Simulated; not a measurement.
# K3Au3Sb2, PBE: a self-consistent calculation at fixed positions

Program: an electronic-structure code (development build), plane waves with its own PAW datasets. The cell is disordered. It was generated, and needn't be a real material.

## Input

Lengths are in Å, energies in eV and positions fractional. Keys for the starting density, mixing and convergence are left out.

```yaml
crystal:
  lattice:
    - [5.771624, -0.064317, 1.646042]
    - [-1.266522, 6.400781, -0.012666]
    - [0.414728, 0.380353, 7.297922]
  atoms:
    - { symbol: K, position: [0.64261, 0.954063, 0.397945] }
    - { symbol: Au, position: [0.096918, 0.677428, 0.641493] }
    - { symbol: Au, position: [0.098755, 0.293549, 0.082166] }
    - { symbol: Au, position: [0.55328, 0.943196, 0.977171] }
    - { symbol: Sb, position: [0.989494, 0.223707, 0.729317] }
    - { symbol: Sb, position: [0.058425, 0.867746, 0.996045] }
    - { symbol: K, position: [0.559153, 0.428327, 0.659284] }
    - { symbol: K, position: [0.606072, 0.457867, 0.147184] }
kpoints:
  mp_grid: { grid: [3, 3, 3], shift: [0.0, 0.5, 0.0] }
magnetization:
  spin_polarized: false
scf:
  occupations: { method: fermi_dirac }
  lower_state_search: "off"
hamiltonian:
  pseudopotentials: { kind: paw }
  xc: pbe
basis:
  ecutwfc: 420
```

## Result

- Free energy: -57030.6184 eV per cell, -7128.8273 eV per atom (its zero depends on the PAW datasets)
- Energy extrapolated to zero smearing: -57030.5668 eV per cell
- Valence electrons: 114
- k-points at the start of the run: 14
- Spin: not polarised

Electrons near each atom are the smooth valence density's integral over a sphere (radii in Å: K 1.40, Au 1.40, Sb 1.40). The spheres may overlap, only waves up to 11 Å⁻¹ are summed, and the values aren't ionic charges.

| Atom | Electrons |
|---|---|
| K 1 | 7.85 |
| Au 2 | 17.74 |
| Au 3 | 17.76 |
| Au 4 | 17.74 |
| Sb 5 | 13.03 |
| Sb 6 | 12.98 |
| K 7 | 7.87 |
| K 8 | 7.86 |

Long-wave Fourier components of the smooth valence density, as its integral over the cell times exp(-iG·r), in electrons:

| h k l | d, Å | Re | Im |
|---|---|---|---|
| 0 0 1 | 6.874 | 27.1 | 16.6 |
| 0 1 0 | 6.357 | 7.94 | -1.53 |
| 1 0 0 | 5.529 | 18.8 | -4.63 |
| 1 0 1 | 5.279 | 7.13 | 10.9 |
| 0 1 1 | 4.949 | 11.7 | -10.2 |
| 1 -1 0 | 4.725 | -8.80 | 13.7 |
| 0 1 -1 | 4.428 | 21.6 | -4.26 |
| 1 -1 1 | 4.342 | 10.9 | -2.21 |
| 1 1 1 | 3.829 | -16.8 | -3.75 |
| 1 1 0 | 3.776 | -4.42 | 0.76 |
| 1 0 -1 | 3.730 | -3.77 | -16.9 |
| 1 -1 -1 | 3.561 | 2.87 | 17.9 |
| 1 0 2 | 3.505 | -20.4 | -22.7 |
| 0 0 2 | 3.437 | 14.4 | -27.7 |

This state isn't known to be the ground state.
